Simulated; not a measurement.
# AgHg2Ti, r2SCAN0: a self-consistent calculation at fixed positions

Program: an electronic-structure code (development build), plane waves with its own PAW datasets. The cell is strained, with displaced atoms. It was generated, and needn't be a real material.

## Input

Lengths are in Å, energies in eV and positions fractional. Keys for the starting density, mixing and convergence are left out.

```yaml
crystal:
  lattice:
    - [4.247987, -0.002565, -0.045608]
    - [-0.002565, 4.11746, -0.012495]
    - [-0.044619, -0.012224, 4.094728]
  atoms:
    - { symbol: Ag, position: [0.003848, 0.012082, 0.01308] }
    - { symbol: Hg, position: [0.01684, 0.519793, 0.484174] }
    - { symbol: Hg, position: [0.491746, 0.979429, 0.510792] }
    - { symbol: Ti, position: [0.487246, 0.481955, 0.988734], spin: 1.0 }
kpoints:
  mp_grid: { grid: [3, 3, 3], shift: [0, 0, 0] }
magnetization:
  spin_polarized: true
scf:
  occupations: { method: fermi_dirac }
hamiltonian:
  pseudopotentials: { kind: paw }
  xc: r2scan0
basis:
  ecutwfc: 500
```

## Result

The hybrid ran on the mesh above. Its free energy and density were then corrected to a 4×5×5 mesh, by adding the change that an r2SCAN run showed between the two meshes.

- Free energy: -37756.1659 eV per cell, -9439.0415 eV per atom (its zero depends on the PAW datasets)
- Valence electrons: 71
- k-points at the start of the run: 14
- Spin: collinear
- Total spin moment of the cell: about 2.2 μB

Electrons near each atom are the smooth valence density's integral over a sphere (radii in Å: Ag 1.40, Hg 1.40, Ti 1.40). The spheres may overlap, only waves up to 11 Å⁻¹ are summed, and the values aren't ionic charges. The spin moments are the program's own, from other spheres that don't overlap.

| Atom | Electrons | Spin moment, μB |
|---|---|---|
| Ag 1 | 18.24 | 0.10 |
| Hg 2 | 18.81 | 0.06 |
| Hg 3 | 18.82 | 0.06 |
| Ti 4 | 10.73 | 1.71 |

Long-wave Fourier components of the smooth valence density, as its integral over the cell times exp(-iG·r), in electrons:

| h k l | d, Å | Re | Im |
|---|---|---|---|
| 1 0 0 | 4.247 | 6.23 | -3.56 |
| 0 1 0 | 4.117 | 6.21 | 1.72 |
| 0 0 1 | 4.094 | -6.60 | -1.08 |
| 1 0 -1 | 2.980 | 5.56 | 4.69 |
| 1 -1 0 | 2.958 | -5.03 | 1.15 |
| 1 1 0 | 2.954 | -4.71 | 0.72 |
| 1 0 1 | 2.916 | 5.36 | -2.53 |
| 0 1 -1 | 2.912 | 5.27 | -5.32 |
| 0 1 1 | 2.894 | 5.29 | -4.28 |
| 1 1 -1 | 2.418 | 35.7 | -0.23 |
| 1 -1 -1 | 2.410 | 36.3 | -0.13 |
| 1 -1 1 | 2.386 | 35.9 | -0.37 |
| 1 1 1 | 2.374 | 35.3 | -0.51 |
| 2 0 0 | 2.124 | 30.9 | -0.52 |

This state isn't known to be the ground state.
